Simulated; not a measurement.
# Ge2Au2Y2, r2SCAN with spin-orbit coupling: a self-consistent calculation at fixed positions

Program: an electronic-structure code (development build), plane waves with its own PAW datasets. The cell is strained, with displaced atoms. It was generated, and needn't be a real material.

## Input

Lengths are in Å, energies in eV and positions fractional. Keys for the starting density, mixing and convergence are left out.

```yaml
crystal:
  lattice:
    - [2.217436, 3.864112, 0.051153]
    - [-2.227183, 3.86974, 0.049323]
    - [0.003033, 0.096139, 7.473105]
  atoms:
    - { symbol: Ge, position: [0.35859, 0.319536, 0.826013] }
    - { symbol: Ge, position: [0.692487, 0.630254, 0.305898] }
    - { symbol: Au, position: [0.324933, 0.317004, 0.273308] }
    - { symbol: Au, position: [0.679361, 0.666303, 0.751639] }
    - { symbol: "Y", position: [0.004861, 0.977926, 0.037438] }
    - { symbol: "Y", position: [0.010639, 0.997348, 0.532688] }
kpoints:
  mp_grid: { grid: [5, 5, 3], shift: [0.0, 0.5, 0.0] }
magnetization:
  noncollinear: true
  spin_orbit: true
scf:
  occupations: { method: cold, width: 0.1473 }
hamiltonian:
  pseudopotentials: { kind: paw_fr }
  xc: r2scan
basis:
  ecutwfc: 500
```

## Result

- Free energy: -42592.9575 eV per cell, -7098.8262 eV per atom (its zero depends on the PAW datasets)
- Energy extrapolated to zero smearing: -42592.9570 eV per cell
- Valence electrons: 88
- k-points at the start of the run: 38
- Spin: spinor wavefunctions, with every site's spin moment under 0.01 μB

Electrons near each atom are the smooth valence density's integral over a sphere (radii in Å: Ge 1.40, Au 1.40, Y 1.40). The spheres may overlap, only waves up to 11 Å⁻¹ are summed, and the values aren't ionic charges.

| Atom | Electrons |
|---|---|
| Ge 1 | 13.07 |
| Ge 2 | 13.15 |
| Au 3 | 18.06 |
| Au 4 | 18.00 |
| Y 5 | 8.80 |
| Y 6 | 8.78 |

Long-wave Fourier components of the smooth valence density, as the integral over the cell of the density times exp(-iG·r), in electrons:

| h k l | d, Å | Re | Im |
|---|---|---|---|
| 0 0 1 | 7.471 | -0.93 | -0.73 |
| 1 1 0 | 3.866 | -13.2 | -0.25 |
| 0 1 0 | 3.858 | -11.8 | -1.58 |
| 1 0 0 | 3.849 | -10.0 | 1.28 |
| 0 0 2 | 3.736 | -29.7 | 14.6 |
| 1 1 1 | 3.470 | 4.51 | 7.84 |
| 0 1 1 | 3.445 | -6.36 | -3.11 |
| 1 0 1 | 3.441 | -7.93 | -7.40 |
| 0 1 -1 | 3.411 | 8.37 | -5.78 |
| 1 0 -1 | 3.403 | 5.86 | -2.79 |
| 1 1 -1 | 3.398 | -3.29 | 6.07 |
| 1 1 2 | 2.722 | 22.6 | -9.25 |
| 0 1 2 | 2.700 | 29.9 | -12.0 |
| 1 0 2 | 2.699 | 25.7 | -15.5 |

This state isn't known to be the ground state.
